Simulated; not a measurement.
# FeCoAl4O8, r2SCAN: a self-consistent calculation at fixed positions

Program: an electronic-structure code (development build), plane waves with its own PAW datasets. The cell is a crystal's, with a point defect. It was generated, and needn't be a real material.

## Input

Lengths are in Å, energies in eV and positions fractional. Keys for the starting density, mixing and convergence are left out.

```yaml
crystal:
  lattice:
    - [-0.057574, 4.114175, 3.967999]
    - [4.047044, -0.018702, 3.929128]
    - [4.071264, 4.099523, -0.042922]
  atoms:
    - { symbol: Fe, position: [0.128945, 0.121937, 0.124805] }
    - { symbol: Co, position: [0.882173, 0.870869, 0.872746] }
    - { symbol: Al, position: [0.49799, 0.492118, 0.502247] }
    - { symbol: Al, position: [0.011759, 0.49406, 0.493903] }
    - { symbol: Al, position: [0.497581, 0.49796, 0.011105] }
    - { symbol: Al, position: [0.500483, 0.001187, 0.503415] }
    - { symbol: O, position: [0.263584, 0.263245, 0.264414] }
    - { symbol: O, position: [0.286942, 0.751684, 0.734986] }
    - { symbol: O, position: [0.256343, 0.265244, 0.711812] }
    - { symbol: O, position: [0.734874, 0.286289, 0.731674] }
    - { symbol: O, position: [0.704591, 0.265788, 0.264012] }
    - { symbol: O, position: [0.735715, 0.730683, 0.737747] }
    - { symbol: O, position: [0.269409, 0.702979, 0.266055] }
    - { symbol: O, position: [0.732987, 0.742249, 0.277941] }
kpoints:
  mp_grid: { grid: [4, 4, 4], shift: [0.0, 0.5, 0.5] }
magnetization:
  spin_polarized: false
scf:
  occupations: { method: fermi_dirac }
  lower_state_search: "off"
hamiltonian:
  pseudopotentials: { kind: paw }
  xc: r2scan
basis:
  ecutwfc: 500
```

## Result

- Free energy: -16339.2649 eV per cell, -1167.0903 eV per atom (its zero depends on the PAW datasets)
- Energy extrapolated to zero smearing: -16339.0551 eV per cell
- Valence electrons: 93
- k-points at the start of the run: 32
- Spin: not polarised

Electrons near each atom are the smooth valence density's integral over a sphere (radii in Å: Fe 1.40, Co 1.39, Al 1.40, O 0.95). The spheres may overlap, only waves up to 11 Å⁻¹ are summed, and the values aren't ionic charges.

| Atom | Electrons |
|---|---|
| Fe 1 | 15.92 |
| Co 2 | 17.04 |
| Al 3 | 3.75 |
| Al 4 | 3.67 |
| Al 5 | 3.75 |
| Al 6 | 3.78 |
| O 7 | 5.91 |
| O 8 | 5.87 |
| O 9 | 5.90 |
| O 10 | 5.85 |
| O 11 | 5.90 |
| O 12 | 5.87 |
| O 13 | 5.92 |
| O 14 | 5.84 |

Long-wave Fourier components of the smooth valence density, as its integral over the cell times exp(-iG·r), in electrons:

| h k l | d, Å | Re | Im |
|---|---|---|---|
| 1 0 0 | 4.727 | 11.7 | -0.11 |
| 0 0 1 | 4.705 | 11.8 | 0.78 |
| 0 1 0 | 4.666 | 11.9 | 1.04 |
| 1 1 1 | 4.638 | -11.8 | 0.80 |
| 1 0 1 | 4.116 | 0.28 | 2.30 |
| 0 1 1 | 4.087 | -0.25 | 2.26 |
| 1 1 0 | 3.969 | 0.11 | 0.86 |
| 1 -1 0 | 2.912 | 24.5 | -1.25 |
| 1 1 2 | 2.889 | -24.3 | 0.49 |
| 1 0 -1 | 2.877 | 24.3 | -1.30 |
| 0 1 -1 | 2.859 | 24.2 | 0.27 |
| 2 1 1 | 2.856 | -24.4 | 0.31 |
| 1 2 1 | 2.819 | -24.1 | 0.97 |
| 2 0 1 | 2.482 | -13.3 | 1.58 |

This state isn't known to be the ground state.
